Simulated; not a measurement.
# LuSb, PBEsol: a self-consistent calculation at fixed positions

Program: an electronic-structure code (development build), plane waves with its own PAW datasets. The cell is a known structure type with other elements put in, then strained and with its atoms displaced. It was generated, and needn't be a real material.

## Input

Lengths are in Å, energies in eV and positions fractional. Keys for the starting density, mixing and convergence are left out.

```yaml
crystal:
  lattice:
    - [0.041698, 2.696216, 2.703597]
    - [2.758395, -0.004713, 2.750009]
    - [2.820664, 2.804895, -0.066981]
  atoms:
    - { symbol: Lu, position: [0.982133, 0.018694, 0.001807] }
    - { symbol: Sb, position: [0.492802, 0.485293, 0.503479] }
kpoints:
  mp_grid: { grid: [6, 6, 6], shift: [0.0, 0.0, 0.0] }
magnetization:
  spin_polarized: false
scf:
  occupations: { method: tetrahedron }
  lower_state_search: "off"
hamiltonian:
  pseudopotentials: { kind: paw }
  xc: pbesol
basis:
  ecutwfc: 420
```

## Result

- Free energy: -21020.6873 eV per cell, -10510.3436 eV per atom (its zero depends on the PAW datasets)
- Valence electrons: 40
- k-points at the start of the run: 112
- Spin: not polarised

Electrons near each atom are the smooth valence density's integral over a sphere (radii in Å: Lu 1.40, Sb 1.40). The spheres may overlap, only waves up to 11 Å⁻¹ are summed, and the values aren't ionic charges.

| Atom | Electrons |
|---|---|
| Lu 1 | 23.29 |
| Sb 2 | 13.66 |

Long-wave Fourier components of the smooth valence density, as its integral over the cell times exp(-iG·r), in electrons:

| h k l | d, Å | Re | Im |
|---|---|---|---|
| 0 0 1 | 3.279 | 8.48 | 0.01 |
| 0 1 0 | 3.182 | 8.33 | -2.97 |
| 1 1 1 | 3.175 | 8.47 | -1.39 |
| 1 0 0 | 3.111 | 8.26 | 1.56 |
| 0 1 1 | 2.767 | 24.5 | -1.50 |
| 1 1 0 | 2.759 | 24.5 | 1.06 |
| 1 0 1 | 2.750 | 24.5 | 1.83 |
| 0 1 -1 | 1.988 | 18.1 | -0.66 |
| 1 1 2 | 1.988 | 18.2 | 0.19 |
| 1 0 -1 | 1.960 | 17.8 | 1.89 |
| 1 2 1 | 1.948 | 17.6 | -0.47 |
| 1 -1 0 | 1.915 | 17.1 | 2.47 |
| 2 1 1 | 1.909 | 17.3 | 2.02 |
| 1 0 2 | 1.697 | 5.65 | 0.92 |

This state isn't known to be the ground state.
